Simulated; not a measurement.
# Si2Au2Yb2, a composed functional: a self-consistent calculation at fixed positions

Program: an electronic-structure code (development build), plane waves with its own PAW datasets. The cell is strained, with displaced atoms. It was generated, and needn't be a real material.

## Input

Lengths are in Å, energies in eV and positions fractional. Keys for the starting density, mixing and convergence are left out.

```yaml
crystal:
  lattice:
    - [-2.538643, 3.760661, 4.012215]
    - [4.577765, -0.120808, -0.178019]
    - [2.345686, 3.439506, -3.826394]
  atoms:
    - { symbol: Si, position: [0.632118, 0.363024, 0.954001] }
    - { symbol: Si, position: [0.991308, 0.38382, 0.322348] }
    - { symbol: Au, position: [0.248704, 0.036212, 0.214594] }
    - { symbol: Au, position: [0.79489, 0.074011, 0.76449] }
    - { symbol: Yb, position: [0.627245, 0.695951, 0.323165] }
    - { symbol: Yb, position: [0.180318, 0.719273, 0.774518] }
kpoints:
  mp_grid: { grid: [2, 3, 2], shift: [0, 0, 0] }
magnetization:
  spin_polarized: false
scf:
  occupations: { method: fermi_dirac, width: 0.02 }
hamiltonian:
  pseudopotentials: { kind: paw }
  xc: { exchange: pbesol, correlation: pbesol, exx: { coeff: 0.375 } }
basis:
  ecutwfc: 420
```

## Result

The hybrid ran on the mesh above. Its free energy and density were then corrected to a 4×5×4 mesh, by adding the change that a PBEsol run showed between the two meshes.

- Free energy: -54836.3799 eV per cell, -9139.3966 eV per atom (its zero depends on the PAW datasets)
- Valence electrons: 94
- k-points at the start of the run: 8
- Spin: not polarised

Electrons near each atom are the smooth valence density's integral over a sphere (radii in Å: Si 1.40, Au 1.40, Yb 1.40). The spheres may overlap, only waves up to 11 Å⁻¹ are summed, and the values aren't ionic charges.

| Atom | Electrons |
|---|---|
| Si 1 | 3.35 |
| Si 2 | 3.31 |
| Au 3 | 18.00 |
| Au 4 | 17.99 |
| Yb 5 | 22.19 |
| Yb 6 | 22.16 |

Long-wave Fourier components of the smooth valence density, as its integral over the cell times exp(-iG·r), in electrons:

| h k l | d, Å | Re | Im |
|---|---|---|---|
| 1 0 0 | 5.366 | -0.15 | -2.34 |
| 0 0 1 | 5.110 | 0.35 | 0.53 |
| 1 -1 -1 | 4.056 | 4.86 | 30.0 |
| 1 -1 0 | 3.942 | -2.24 | 2.81 |
| 1 0 -1 | 3.818 | 4.01 | -30.5 |
| 0 1 0 | 3.791 | 13.8 | 23.9 |
| 0 1 1 | 3.767 | 5.85 | -4.98 |
| 1 0 1 | 3.593 | 6.93 | 11.9 |
| 2 -1 -1 | 2.880 | 13.4 | -4.70 |
| 2 -1 0 | 2.789 | -46.3 | 17.4 |
| 1 -1 -2 | 2.734 | 16.2 | -7.02 |
| 2 0 0 | 2.683 | -29.1 | -22.5 |
| 1 1 0 | 2.632 | 10.5 | -7.60 |
| 1 -1 1 | 2.631 | -17.8 | -36.3 |

This state isn't known to be the ground state.
